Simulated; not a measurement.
# Ge6Ta3, PBE: a self-consistent calculation at fixed positions

Program: an electronic-structure code (development build), plane waves with its own PAW datasets. The cell is strained, with displaced atoms. It was generated, and needn't be a real material.

## Input

Lengths are in Å, energies in eV and positions fractional. Keys for the starting density, mixing and convergence are left out.

```yaml
crystal:
  lattice:
    - [2.550282, 4.214568, -0.084554]
    - [-2.629377, 4.260233, -0.02137]
    - [-0.086113, -0.083349, 6.66336]
  atoms:
    - { symbol: Ge, position: [0.180658, 0.145906, 0.513093] }
    - { symbol: Ge, position: [0.798663, 0.369988, 0.809607] }
    - { symbol: Ge, position: [0.663608, 0.18572, 0.167507] }
    - { symbol: Ge, position: [0.849967, 0.81899, 0.518832] }
    - { symbol: Ge, position: [0.201109, 0.673448, 0.839995] }
    - { symbol: Ge, position: [0.333208, 0.839499, 0.144401] }
    - { symbol: Ta, position: [0.502012, 0.487533, 0.515075] }
    - { symbol: Ta, position: [0.515372, 0.98553, 0.805] }
    - { symbol: Ta, position: [0.005207, 0.500482, 0.155234] }
kpoints:
  mp_grid: { grid: [4, 4, 3], shift: [0.0, 0.0, 0.5] }
magnetization:
  spin_polarized: false
scf:
  occupations: { method: fermi_dirac }
  lower_state_search: "off"
hamiltonian:
  pseudopotentials: { kind: paw }
  xc: pbe
basis:
  ecutwfc: 420
```

## Result

- Free energy: -55566.5355 eV per cell, -6174.0595 eV per atom (its zero depends on the PAW datasets)
- Energy extrapolated to zero smearing: -55566.4825 eV per cell
- Valence electrons: 123
- k-points at the start of the run: 26
- Spin: not polarised

Electrons near each atom are the smooth valence density's integral over a sphere (radii in Å: Ge 1.40, Ta 1.40). The spheres may overlap, only waves up to 11 Å⁻¹ are summed, and the values aren't ionic charges.

| Atom | Electrons |
|---|---|
| Ge 1 | 13.27 |
| Ge 2 | 13.48 |
| Ge 3 | 13.04 |
| Ge 4 | 13.24 |
| Ge 5 | 13.42 |
| Ge 6 | 13.14 |
| Ta 7 | 11.36 |
| Ta 8 | 11.46 |
| Ta 9 | 11.12 |

Long-wave Fourier components of the smooth valence density, as its integral over the cell times exp(-iG·r), in electrons:

| h k l | d, Å | Re | Im |
|---|---|---|---|
| 0 0 1 | 6.660 | -0.79 | 6.42 |
| 0 1 0 | 4.455 | 0.05 | 2.43 |
| 1 0 0 | 4.382 | -2.32 | -0.52 |
| 1 1 0 | 4.236 | 5.68 | -1.87 |
| 1 0 -1 | 3.720 | -2.51 | -2.55 |
| 0 1 1 | 3.718 | -7.74 | -1.88 |
| 0 1 -1 | 3.688 | -1.24 | 7.26 |
| 1 1 -1 | 3.616 | 4.85 | -1.72 |
| 1 0 1 | 3.604 | -5.43 | -0.89 |
| 1 1 1 | 3.534 | 9.31 | -0.39 |
| 0 0 2 | 3.330 | -0.71 | -10.2 |
| 1 0 -2 | 2.697 | 5.15 | -9.17 |
| 0 1 2 | 2.678 | 2.44 | -3.75 |
| 0 1 -2 | 2.656 | 6.80 | 11.5 |

This state isn't known to be the ground state.
